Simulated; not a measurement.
# Pb3O4H2I2, r2SCAN: a self-consistent calculation at fixed positions

Program: an electronic-structure code (development build), plane waves with its own PAW datasets. The cell is a crystal's, with a point defect. It was generated, and needn't be a real material.

## Input

Lengths are in Å, energies in eV and positions fractional. Keys for the starting density, mixing and convergence are left out.

```yaml
crystal:
  lattice:
    - [-0.121919, 4.039549, 0.025523]
    - [6.712112, -2.223756, -0.086757]
    - [3.374416, -0.156387, -9.4334]
  atoms:
    - { symbol: Pb, position: [0.357739, 0.697459, 0.538005] }
    - { symbol: Pb, position: [0.66559, 0.323641, 0.860199] }
    - { symbol: Pb, position: [0.335148, 0.666616, 0.144082] }
    - { symbol: O, position: [0.759284, 0.498855, 0.611661] }
    - { symbol: O, position: [0.251255, 0.505123, 0.393776] }
    - { symbol: O, position: [0.735609, 0.477933, 0.174913] }
    - { symbol: O, position: [0.241705, 0.513277, 0.835891] }
    - { symbol: H, position: [0.690707, 0.377908, 0.124615] }
    - { symbol: H, position: [0.299929, 0.61919, 0.886061] }
    - { symbol: I, position: [0.499938, 0.988412, 0.766318] }
    - { symbol: I, position: [0.507711, 0.017894, 0.233377] }
kpoints:
  mp_grid: { grid: [5, 3, 2], shift: [0.0, 0.5, 0.0] }
magnetization:
  spin_polarized: false
scf:
  occupations: { method: fermi_dirac, width: 0.123 }
  lower_state_search: "off"
hamiltonian:
  pseudopotentials: { kind: paw }
  xc: r2scan
basis:
  ecutwfc: 500
```

## Result

- Free energy: -53119.9530 eV per cell, -4829.0866 eV per atom (its zero depends on the PAW datasets)
- Energy extrapolated to zero smearing: -53119.7927 eV per cell
- Valence electrons: 102
- k-points at the start of the run: 16
- Spin: not polarised

Electrons near each atom are the smooth valence density's integral over a sphere (radii in Å: Pb 1.40, O 0.95, H 0.66, I 1.40). The spheres may overlap, only waves up to 11 Å⁻¹ are summed, and the values aren't ionic charges.

| Atom | Electrons |
|---|---|
| Pb 1 | 11.86 |
| Pb 2 | 11.99 |
| Pb 3 | 11.94 |
| O 4 | 5.50 |
| O 5 | 5.45 |
| O 6 | 5.80 |
| O 7 | 5.81 |
| H 8 | 1.08 |
| H 9 | 0.99 |
| I 10 | 15.14 |
| I 11 | 15.15 |

Long-wave Fourier components of the smooth valence density, as its integral over the cell times exp(-iG·r), in electrons:

| h k l | d, Å | Re | Im |
|---|---|---|---|
| 0 0 1 | 9.395 | 4.72 | 2.71 |
| 0 1 1 | 6.293 | 11.3 | -11.5 |
| 0 1 0 | 6.231 | -9.32 | 9.83 |
| 0 0 2 | 4.697 | -24.8 | -4.30 |
| 0 1 2 | 4.593 | -4.03 | 10.5 |
| 0 1 -1 | 4.521 | -5.15 | -9.71 |
| 1 -1 0 | 3.899 | -40.9 | 8.10 |
| 1 0 0 | 3.779 | -39.4 | -6.40 |
| 1 -1 -1 | 3.764 | -9.62 | -5.20 |
| 1 0 1 | 3.627 | -9.75 | 6.23 |
| 1 -1 1 | 3.458 | 1.02 | -8.56 |
| 1 0 -1 | 3.397 | 2.81 | 6.55 |
| 0 2 1 | 3.321 | -10.9 | 2.98 |
| 0 1 3 | 3.293 | 10.6 | -7.81 |

This state isn't known to be the ground state.
